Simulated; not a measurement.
# Ce4Ni4Sn4, r2SCAN +U: a self-consistent calculation at fixed positions

Program: an electronic-structure code (development build), plane waves with its own PAW datasets. The cell is strained, with displaced atoms. It was generated, and needn't be a real material.

## Input

Lengths are in Å, energies in eV and positions fractional. Keys for the starting density, mixing and convergence are left out.

```yaml
crystal:
  lattice:
    - [7.534282, -0.001873, -0.012072]
    - [-0.001892, 7.567809, -0.021951]
    - [-0.007364, -0.013259, 4.620931]
  atoms:
    - { symbol: Ce, position: [0.465229, 0.192795, 0.761135] }
    - { symbol: Ce, position: [0.513658, 0.798986, 0.234183] }
    - { symbol: Ce, position: [0.011461, 0.692504, 0.23258] }
    - { symbol: Ce, position: [0.980701, 0.296452, 0.740025] }
    - { symbol: Ni, position: [0.689918, 0.578606, 0.740761] }
    - { symbol: Ni, position: [0.307545, 0.422371, 0.240376] }
    - { symbol: Ni, position: [0.80504, 0.086944, 0.246917] }
    - { symbol: Ni, position: [0.175753, 0.914671, 0.734436] }
    - { symbol: Sn, position: [0.810757, 0.902843, 0.749231] }
    - { symbol: Sn, position: [0.169932, 0.105846, 0.254343] }
    - { symbol: Sn, position: [0.700651, 0.414067, 0.26935] }
    - { symbol: Sn, position: [0.312155, 0.612169, 0.753833] }
kpoints:
  mp_grid: { grid: [3, 3, 4], shift: [0.0, 0.0, 0.5] }
magnetization:
  spin_polarized: false
scf:
  occupations: { method: fermi_dirac, width: 0.0141 }
hamiltonian:
  pseudopotentials: { kind: paw }
  xc: r2scan
  hubbard:
    projectors: all-electron-ortho-atomic
    sites:
      - { species: Ce, l: f, u: 6.22, j: 0.62 }
      - { species: Ni, l: d, u: 4.09, j: 0.75 }
basis:
  ecutwfc: 500
```

## Result

- Free energy: -73886.2379 eV per cell, -6157.1865 eV per atom (its zero depends on the PAW datasets)
- Energy extrapolated to zero smearing: -73886.2331 eV per cell
- Valence electrons: 176
- k-points at the start of the run: 18
- Spin: not polarised

Electrons near each atom are the smooth valence density's integral over a sphere (radii in Å: Ce 1.40, Ni 1.38, Sn 1.40). The spheres may overlap, only waves up to 11 Å⁻¹ are summed, and the values aren't ionic charges.

| Atom | Electrons |
|---|---|
| Ce 1 | 9.19 |
| Ce 2 | 9.24 |
| Ce 3 | 9.23 |
| Ce 4 | 9.25 |
| Ni 5 | 17.69 |
| Ni 6 | 17.62 |
| Ni 7 | 17.66 |
| Ni 8 | 17.71 |
| Sn 9 | 12.46 |
| Sn 10 | 12.49 |
| Sn 11 | 12.47 |
| Sn 12 | 12.48 |

Eigenvalues of the Hubbard occupation matrices (for one spin):

- Ce 1 4f: 0.01 0.01 0.01 0.01 0.01 0.01 0.37
- Ce 2 4f: 0.01 0.01 0.01 0.01 0.01 0.02 0.33
- Ce 3 4f: 0.01 0.01 0.01 0.01 0.01 0.01 0.33
- Ce 4 4f: 0.01 0.01 0.01 0.01 0.02 0.02 0.32
- Ni 5 3d: 0.86 0.89 0.90 0.93 0.93
- Ni 6 3d: 0.88 0.89 0.90 0.92 0.93
- Ni 7 3d: 0.86 0.89 0.90 0.93 0.93
- Ni 8 3d: 0.87 0.89 0.89 0.92 0.93

Long-wave Fourier components of the smooth valence density, as the integral over the cell of the density times exp(-iG·r), in electrons:

| h k l | d, Å | Re | Im |
|---|---|---|---|
| 0 1 0 | 7.568 | -0.90 | 1.04 |
| 1 0 0 | 7.534 | 3.47 | 0.92 |
| 1 -1 0 | 5.341 | 24.6 | 1.48 |
| 1 1 0 | 5.338 | 25.4 | -2.02 |
| 0 0 1 | 4.621 | -0.97 | 0.04 |
| 0 1 -1 | 3.954 | 28.9 | -1.63 |
| 1 0 -1 | 3.945 | -2.14 | -1.09 |
| 0 1 1 | 3.934 | -29.4 | 2.47 |
| 1 0 1 | 3.933 | -0.35 | -1.74 |
| 0 2 0 | 3.784 | 23.0 | -2.84 |
| 2 0 0 | 3.767 | -46.2 | -0.97 |
| 1 1 -1 | 3.505 | -20.9 | 3.02 |
| 1 -1 1 | 3.498 | 22.2 | 4.64 |
| 1 -1 -1 | 3.491 | -22.8 | 2.36 |

This state isn't known to be the ground state. Spin polarisation was switched off, and a magnetic state may lie much lower.
